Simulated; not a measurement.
# H6Cs2Be2, PBE: a self-consistent calculation at fixed positions

Program: an electronic-structure code (development build), plane waves with its own PAW datasets. The cell is strained, with displaced atoms. It was generated, and needn't be a real material.

## Input

Lengths are in Å, energies in eV and positions fractional. Keys for the starting density, mixing and convergence are left out.

```yaml
crystal:
  lattice:
    - [5.159453, -0.051998, -0.156305]
    - [-0.060558, 5.930774, 0.084182]
    - [-2.678912, 0.130523, 7.64624]
  atoms:
    - { symbol: H, position: [0.892463, 0.291751, 0.626398] }
    - { symbol: H, position: [0.090376, 0.747841, 0.357959] }
    - { symbol: Cs, position: [0.195834, 0.778578, 0.773803] }
    - { symbol: Cs, position: [0.804715, 0.229263, 0.236645] }
    - { symbol: H, position: [0.696628, 0.437236, 0.843306] }
    - { symbol: H, position: [0.281457, 0.962437, 0.17094] }
    - { symbol: H, position: [0.337575, 0.542227, 0.174608] }
    - { symbol: H, position: [0.6483, 0.062199, 0.799046] }
    - { symbol: Be, position: [0.811939, 0.241314, 0.771463] }
    - { symbol: Be, position: [0.246939, 0.753224, 0.249912] }
kpoints:
  mp_grid: { grid: [4, 3, 3], shift: [0.5, 0.0, 0.5] }
magnetization:
  spin_polarized: false
scf:
  occupations: { method: fermi_dirac, width: 0.0577 }
  lower_state_search: "off"
hamiltonian:
  pseudopotentials: { kind: paw }
  xc: pbe
basis:
  ecutwfc: 420
```

## Result

- Free energy: -11622.8171 eV per cell, -1162.2817 eV per atom (its zero depends on the PAW datasets)
- Energy extrapolated to zero smearing: -11622.8171 eV per cell
- Valence electrons: 28
- k-points at the start of the run: 18
- Spin: not polarised

Electrons near each atom are the smooth valence density's integral over a sphere (radii in Å: H 0.66, Cs 1.40, Be 1.31). The spheres may overlap, only waves up to 11 Å⁻¹ are summed, and the values aren't ionic charges.

| Atom | Electrons |
|---|---|
| H 1 | 0.69 |
| H 2 | 0.70 |
| Cs 3 | 6.68 |
| Cs 4 | 6.68 |
| H 5 | 0.65 |
| H 6 | 0.70 |
| H 7 | 0.65 |
| H 8 | 0.70 |
| Be 9 | 2.11 |
| Be 10 | 2.10 |

Long-wave Fourier components of the smooth valence density, as its integral over the cell times exp(-iG·r), in electrons:

| h k l | d, Å | Re | Im |
|---|---|---|---|
| 0 0 1 | 7.559 | 2.40 | -0.12 |
| 0 1 0 | 5.928 | 1.77 | -0.29 |
| 1 0 -1 | 4.946 | -5.62 | -0.40 |
| 1 0 0 | 4.817 | 4.21 | -0.04 |
| 0 1 1 | 4.728 | -5.87 | 0.46 |
| 0 1 -1 | 4.604 | 6.05 | 0.00 |
| 1 -1 -1 | 3.850 | -3.79 | 0.26 |
| 0 0 2 | 3.780 | -12.7 | 0.53 |
| 1 -1 0 | 3.756 | -11.5 | -0.54 |
| 1 1 -1 | 3.747 | 1.82 | 0.33 |
| 1 1 0 | 3.721 | 12.0 | -0.55 |
| 1 0 -2 | 3.684 | -2.38 | -0.20 |
| 1 0 1 | 3.529 | 0.90 | -0.33 |
| 0 1 2 | 3.227 | -3.66 | 0.06 |

This state isn't known to be the ground state.
